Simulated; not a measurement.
# Ti2Ge2Nd2, a composed functional: a self-consistent calculation at fixed positions

Program: an electronic-structure code (development build), plane waves with its own PAW datasets. The cell is strained, with displaced atoms. It was generated, and needn't be a real material.

## Input

Lengths are in Å, energies in eV and positions fractional. Keys for the starting density, mixing and convergence are left out.

```yaml
crystal:
  lattice:
    - [4.181782, -0.012916, -0.001237]
    - [-0.012916, 4.149441, -0.028795]
    - [-0.002358, -0.054901, 7.903087]
  atoms:
    - { symbol: Ti, position: [0.675756, 0.241367, 0.981391] }
    - { symbol: Ti, position: [0.262352, 0.789417, 0.029802] }
    - { symbol: Ge, position: [0.179573, 0.32896, 0.221934] }
    - { symbol: Ge, position: [0.798745, 0.749183, 0.772295] }
    - { symbol: Nd, position: [0.258989, 0.263156, 0.658239] }
    - { symbol: Nd, position: [0.730786, 0.745094, 0.36341] }
kpoints:
  mp_grid: { grid: [4, 4, 3], shift: [0.0, 0.0, 0.5] }
magnetization:
  spin_polarized: false
scf:
  occupations: { method: fermi_dirac }
  lower_state_search: standard
hamiltonian:
  pseudopotentials: { kind: paw }
  xc: { exchange: r2scan, correlation: pbesol }
basis:
  ecutwfc: 500
```

## Result

- Free energy: -28341.0462 eV per cell, -4723.5077 eV per atom (its zero depends on the PAW datasets)
- Energy extrapolated to zero smearing: -28340.6537 eV per cell
- Valence electrons: 80
- k-points at the start of the run: 26
- Spin: not polarised

Electrons near each atom are the smooth valence density's integral over a sphere (radii in Å: Ti 1.40, Ge 1.40, Nd 1.40). The spheres may overlap, only waves up to 11 Å⁻¹ are summed, and the values aren't ionic charges.

| Atom | Electrons |
|---|---|
| Ti 1 | 10.80 |
| Ti 2 | 10.84 |
| Ge 3 | 13.26 |
| Ge 4 | 13.19 |
| Nd 5 | 11.55 |
| Nd 6 | 11.55 |

Long-wave Fourier components of the smooth valence density, as its integral over the cell times exp(-iG·r), in electrons:

| h k l | d, Å | Re | Im |
|---|---|---|---|
| 0 0 1 | 7.902 | 11.3 | 0.32 |
| 1 0 0 | 4.182 | 1.99 | -0.43 |
| 0 1 0 | 4.149 | -3.86 | 1.16 |
| 0 0 2 | 3.951 | -9.52 | -1.32 |
| 1 0 -1 | 3.697 | 7.02 | -0.64 |
| 1 0 1 | 3.695 | -11.7 | -3.24 |
| 0 1 -1 | 3.695 | 6.73 | -5.77 |
| 0 1 1 | 3.653 | -2.50 | 2.95 |
| 1 -1 0 | 2.954 | 14.1 | 1.52 |
| 1 1 0 | 2.936 | -18.6 | 4.59 |
| 0 1 -2 | 2.881 | 19.6 | -1.45 |
| 1 0 -2 | 2.873 | 11.1 | 2.05 |
| 1 0 2 | 2.871 | -30.9 | -0.99 |
| 0 1 2 | 2.842 | -6.40 | 1.09 |

This state isn't known to be the ground state.
